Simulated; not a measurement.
# Cl8Sm4Br, r2SCAN +U: a self-consistent calculation at fixed positions

Program: an electronic-structure code (development build), plane waves with its own PAW datasets. The cell is a crystal's, with a point defect. It was generated, and needn't be a real material.

## Input

Lengths are in Å, energies in eV and positions fractional. Keys for the starting density, mixing and convergence are left out.

```yaml
crystal:
  lattice:
    - [9.46852, 0.231747, -0.021123]
    - [0.194525, 7.953732, 0.053248]
    - [-0.010568, 0.031736, 4.814378]
  atoms:
    - { symbol: Cl, position: [0.829727, 0.01217, 0.284145] }
    - { symbol: Cl, position: [0.167692, 0.975741, 0.737332] }
    - { symbol: Cl, position: [0.331277, 0.463153, 0.760378] }
    - { symbol: Cl, position: [0.664402, 0.512737, 0.241245] }
    - { symbol: Cl, position: [0.419477, 0.136624, 0.240888] }
    - { symbol: Cl, position: [0.583733, 0.863589, 0.761196] }
    - { symbol: Cl, position: [0.932491, 0.354355, 0.752184] }
    - { symbol: Cl, position: [0.06931, 0.653451, 0.224781] }
    - { symbol: Sm, position: [0.106936, 0.243511, 0.248936] }
    - { symbol: Sm, position: [0.874022, 0.76573, 0.740169] }
    - { symbol: Sm, position: [0.618745, 0.249765, 0.760746] }
    - { symbol: Sm, position: [0.377514, 0.760112, 0.235145] }
    - { symbol: Br, position: [0.801669, 0.268146, 0.233623] }
kpoints:
  mp_grid: { grid: [2, 3, 4], shift: [0.0, 0.5, 0.0] }
magnetization:
  spin_polarized: false
scf:
  occupations: { method: fermi_dirac, width: 0.0157 }
hamiltonian:
  pseudopotentials: { kind: paw }
  xc: r2scan
  hubbard:
    projectors: all-electron-ortho-atomic
    sites: [{ species: Sm, l: f, u_eff: 2.96 }]
basis:
  ecutwfc: 500
```

## Result

- Free energy: -44496.2894 eV per cell, -3422.7915 eV per atom (its zero depends on the PAW datasets)
- Energy extrapolated to zero smearing: -44496.2859 eV per cell
- Valence electrons: 127
- k-points at the start of the run: 14
- Spin: not polarised

Electrons near each atom are the smooth valence density's integral over a sphere (radii in Å: Cl 1.28, Sm 1.40, Br 1.40). The spheres may overlap, only waves up to 11 Å⁻¹ are summed, and the values aren't ionic charges.

| Atom | Electrons |
|---|---|
| Cl 1 | 6.50 |
| Cl 2 | 6.20 |
| Cl 3 | 6.19 |
| Cl 4 | 6.32 |
| Cl 5 | 6.24 |
| Cl 6 | 6.25 |
| Cl 7 | 6.30 |
| Cl 8 | 6.23 |
| Sm 9 | 13.69 |
| Sm 10 | 13.69 |
| Sm 11 | 13.72 |
| Sm 12 | 13.64 |
| Br 13 | 6.76 |

Eigenvalues of the Hubbard occupation matrices (for one spin):

- Sm 9 4f: 0.00 0.00 0.00 0.01 0.98 0.99 0.99
- Sm 10 4f: 0.00 0.00 0.00 0.00 0.98 0.99 0.99
- Sm 11 4f: 0.00 0.00 0.00 0.01 0.98 0.99 0.99
- Sm 12 4f: 0.00 0.00 0.00 0.00 0.99 0.99 0.99

Long-wave Fourier components of the smooth valence density, as its integral over the cell times exp(-iG·r), in electrons:

| h k l | d, Å | Re | Im |
|---|---|---|---|
| 1 0 0 | 9.460 | 2.85 | 7.02 |
| 0 1 0 | 7.946 | 3.04 | -6.50 |
| 1 1 0 | 6.237 | 3.90 | -2.28 |
| 1 -1 0 | 5.943 | -5.99 | 1.17 |
| 0 0 1 | 4.814 | 2.48 | -4.66 |
| 2 0 0 | 4.730 | 1.69 | 2.76 |
| 1 0 -1 | 4.299 | 15.7 | 0.92 |
| 1 0 1 | 4.282 | -20.5 | -3.41 |
| 2 1 0 | 4.155 | -27.0 | 1.35 |
| 0 1 1 | 4.142 | -5.55 | 0.08 |
| 0 1 -1 | 4.093 | 1.16 | -0.73 |
| 2 -1 0 | 3.980 | 25.9 | 0.63 |
| 0 2 0 | 3.973 | -33.4 | 5.90 |
| 1 1 1 | 3.824 | -22.7 | -5.19 |

This state isn't known to be the ground state.
